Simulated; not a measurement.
# AgRu, HSE06: a self-consistent calculation at fixed positions

Program: an electronic-structure code (development build), plane waves with its own PAW datasets. The system is an isolated atom, molecule or cluster in a periodic box.

## Input

Lengths are in Å, energies in eV and positions fractional. Keys for the starting density, mixing and convergence are left out.

```yaml
crystal:
  lattice:
    - [12.449641, 0.0, 0.0]
    - [0.0, 14.450293, 0.0]
    - [0.0, 0.0, 12.822772]
  atoms:
    - { symbol: Ag, position: [0.45030356, 0.375113637, 0.429678618], spin: 1.0 }
    - { symbol: Ru, position: [0.54969644, 0.624886363, 0.570321382], spin: -4.0 }
kpoints:
  mp_grid: { grid: [1, 1, 1], shift: [0, 0, 0] }
magnetization:
  spin_polarized: true
scf:
  occupations: { method: fermi_dirac, width: 0.0403 }
hamiltonian:
  pseudopotentials: { kind: paw }
  xc: hse06
basis:
  ecutwfc: 420
```

## Result

- Free energy: -13466.6284 eV per cell, -6733.3142 eV per atom (its zero depends on the PAW datasets)
- Energy extrapolated to zero smearing: -13466.6284 eV per cell
- Valence electrons: 35
- k-points at the start of the run: 1
- Spin: collinear
- Total spin moment of the cell: about -3.0 μB

Electrons near each atom are the smooth valence density's integral over a sphere (radii in Å: Ag 1.40, Ru 1.40). The spheres may overlap, only waves up to 11 Å⁻¹ are summed, and the values aren't ionic charges. The spin moments are the program's own, from other spheres that don't overlap.

| Atom | Electrons | Spin moment, μB |
|---|---|---|
| Ag 1 | 17.81 | 0.59 |
| Ru 2 | 14.48 | -3.49 |

Long-wave Fourier components of the smooth valence density, as its integral over the cell times exp(-iG·r), in electrons:

| h k l | d, Å | Re | Im |
|---|---|---|---|
| 0 1 0 | 14.450 | -24.2 | -2.16 |
| 0 0 1 | 12.823 | -30.7 | -1.31 |
| 1 0 0 | 12.450 | -32.3 | -0.94 |
| 0 1 1 | 9.591 | 11.3 | 2.90 |
| 0 1 -1 | 9.591 | 31.3 | 1.03 |
| 1 1 0 | 9.432 | 15.2 | 2.74 |
| 1 -1 0 | 9.432 | 29.5 | -1.40 |
| 1 0 1 | 8.932 | 24.1 | 2.11 |
| 1 0 -1 | 8.932 | 32.7 | -0.40 |
| 1 1 1 | 7.598 | -1.12 | -3.11 |
| 1 1 -1 | 7.598 | -25.6 | -1.89 |
| 1 -1 1 | 7.598 | -32.2 | 0.09 |
| 1 -1 -1 | 7.598 | -19.7 | 2.46 |
| 0 2 0 | 7.225 | 0.14 | 3.11 |

This state isn't known to be the ground state.
